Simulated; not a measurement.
# LiCs2F6GaO, r2SCAN: a self-consistent calculation at fixed positions

Program: an electronic-structure code (development build), plane waves with its own PAW datasets. The cell is a crystal's, with a point defect. It was generated, and needn't be a real material.

## Input

Lengths are in Å, energies in eV and positions fractional. Keys for the starting density, mixing and convergence are left out.

```yaml
crystal:
  lattice:
    - [3.20155, 5.504128, 0.07447]
    - [-3.159431, 5.479811, -0.053008]
    - [0.103753, 0.010085, 5.221231]
  atoms:
    - { symbol: Li, position: [0.000772, 0.99979, 0.49137] }
    - { symbol: Cs, position: [0.325117, 0.334587, 0.271726] }
    - { symbol: Cs, position: [0.663909, 0.670339, 0.736693] }
    - { symbol: F, position: [0.145606, 0.135184, 0.766618] }
    - { symbol: F, position: [0.716116, 0.137387, 0.758039] }
    - { symbol: F, position: [0.138928, 0.725088, 0.766765] }
    - { symbol: F, position: [0.275673, 0.857706, 0.236013] }
    - { symbol: F, position: [0.859417, 0.860047, 0.237522] }
    - { symbol: F, position: [0.859387, 0.278801, 0.236877] }
    - { symbol: Ga, position: [0.001424, 0.001474, 0.998132] }
    - { symbol: O, position: [0.208719, 0.730813, 0.606603] }
kpoints:
  mp_grid: { grid: [3, 4, 4], shift: [0.0, 0.0, 0.0] }
magnetization:
  spin_polarized: false
scf:
  occupations: { method: fermi_dirac }
  lower_state_search: "off"
hamiltonian:
  pseudopotentials: { kind: paw }
  xc: r2scan
basis:
  ecutwfc: 500
```

## Result

- Free energy: -20788.7520 eV per cell, -1889.8865 eV per atom (its zero depends on the PAW datasets)
- Energy extrapolated to zero smearing: -20788.7520 eV per cell
- Valence electrons: 82
- k-points at the start of the run: 26
- Spin: not polarised

Electrons near each atom are the smooth valence density's integral over a sphere (radii in Å: Li 1.40, Cs 1.40, F 0.96, Ga 1.40, O 0.95). The spheres may overlap, only waves up to 11 Å⁻¹ are summed, and the values aren't ionic charges.

| Atom | Electrons |
|---|---|
| Li 1 | 4.40 |
| Cs 2 | 6.69 |
| Cs 3 | 6.69 |
| F 4 | 6.73 |
| F 5 | 6.71 |
| F 6 | 8.40 |
| F 7 | 6.73 |
| F 8 | 6.72 |
| F 9 | 6.73 |
| Ga 10 | 12.72 |
| O 11 | 7.86 |

Long-wave Fourier components of the smooth valence density, as its integral over the cell times exp(-iG·r), in electrons:

| h k l | d, Å | Re | Im |
|---|---|---|---|
| 1 0 0 | 5.520 | 23.0 | -5.66 |
| 1 1 0 | 5.492 | 26.6 | 1.77 |
| 0 1 0 | 5.484 | 21.7 | 5.58 |
| 0 0 1 | 5.218 | 6.22 | 3.00 |
| 1 0 1 | 3.863 | 10.5 | 3.48 |
| 0 1 -1 | 3.843 | 13.7 | -3.95 |
| 1 1 1 | 3.790 | 5.46 | 0.41 |
| 1 1 -1 | 3.776 | 5.64 | -4.45 |
| 1 0 -1 | 3.725 | 6.43 | 3.73 |
| 0 1 1 | 3.720 | 6.31 | -3.44 |
| 2 1 0 | 3.183 | 11.5 | -4.18 |
| 1 -1 0 | 3.179 | 4.95 | -0.84 |
| 1 2 0 | 3.162 | 7.41 | 4.42 |
| 1 -1 1 | 2.764 | 9.84 | -2.11 |

This state isn't known to be the ground state.
